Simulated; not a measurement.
# YbMn2Sb2, PBE: a self-consistent calculation at fixed positions

Program: an electronic-structure code (development build), plane waves with its own PAW datasets. The cell is strained, with displaced atoms. It was generated, and needn't be a real material.

## Input

Lengths are in Å, energies in eV and positions fractional. Keys for the starting density, mixing and convergence are left out.

```yaml
crystal:
  lattice:
    - [4.602723, 0.000182, 0.016401]
    - [-2.301204, 4.075744, 0.024841]
    - [0.026982, 0.062765, 7.470491]
  atoms:
    - { symbol: Yb, position: [0.990192, 0.033422, 0.02524] }
    - { symbol: Mn, position: [0.26162, 0.602187, 0.634264] }
    - { symbol: Mn, position: [0.68057, 0.266892, 0.378345] }
    - { symbol: Sb, position: [0.318507, 0.637796, 0.262853] }
    - { symbol: Sb, position: [0.59882, 0.292264, 0.739067] }
kpoints:
  mp_grid: { grid: [5, 5, 3], shift: [0.0, 0.5, 0.5] }
magnetization:
  spin_polarized: false
scf:
  occupations: { method: fermi_dirac }
  lower_state_search: "off"
hamiltonian:
  pseudopotentials: { kind: paw }
  xc: pbe
basis:
  ecutwfc: 420
```

## Result

- Free energy: -34559.3163 eV per cell, -6911.8633 eV per atom (its zero depends on the PAW datasets)
- Energy extrapolated to zero smearing: -34559.0722 eV per cell
- Valence electrons: 84
- k-points at the start of the run: 38
- Spin: not polarised

Electrons near each atom are the smooth valence density's integral over a sphere (radii in Å: Yb 1.40, Mn 1.40, Sb 1.40). The spheres may overlap, only waves up to 11 Å⁻¹ are summed, and the values aren't ionic charges.

| Atom | Electrons |
|---|---|
| Yb 1 | 21.92 |
| Mn 2 | 14.07 |
| Mn 3 | 14.10 |
| Sb 4 | 13.17 |
| Sb 5 | 13.14 |

Long-wave Fourier components of the smooth valence density, as its integral over the cell times exp(-iG·r), in electrons:

| h k l | d, Å | Re | Im |
|---|---|---|---|
| 0 0 1 | 7.470 | 0.39 | -2.72 |
| 0 1 0 | 4.075 | -2.38 | -11.0 |
| 1 -1 0 | 4.008 | -6.96 | 8.69 |
| 1 0 0 | 4.008 | -0.46 | -3.49 |
| 0 0 2 | 3.735 | -4.06 | -5.43 |
| 0 1 1 | 3.603 | 29.0 | -4.94 |
| 0 1 -1 | 3.553 | 21.0 | 4.84 |
| 1 0 1 | 3.553 | 23.3 | -2.62 |
| 1 -1 -1 | 3.534 | 20.5 | 2.35 |
| 1 -1 1 | 3.529 | 36.6 | 2.73 |
| 1 0 -1 | 3.511 | 21.5 | 5.55 |
| 0 1 2 | 2.776 | 35.4 | -1.00 |
| 1 0 2 | 2.752 | 8.35 | -2.86 |
| 1 -1 -2 | 2.735 | 8.45 | 11.0 |

This state isn't known to be the ground state.
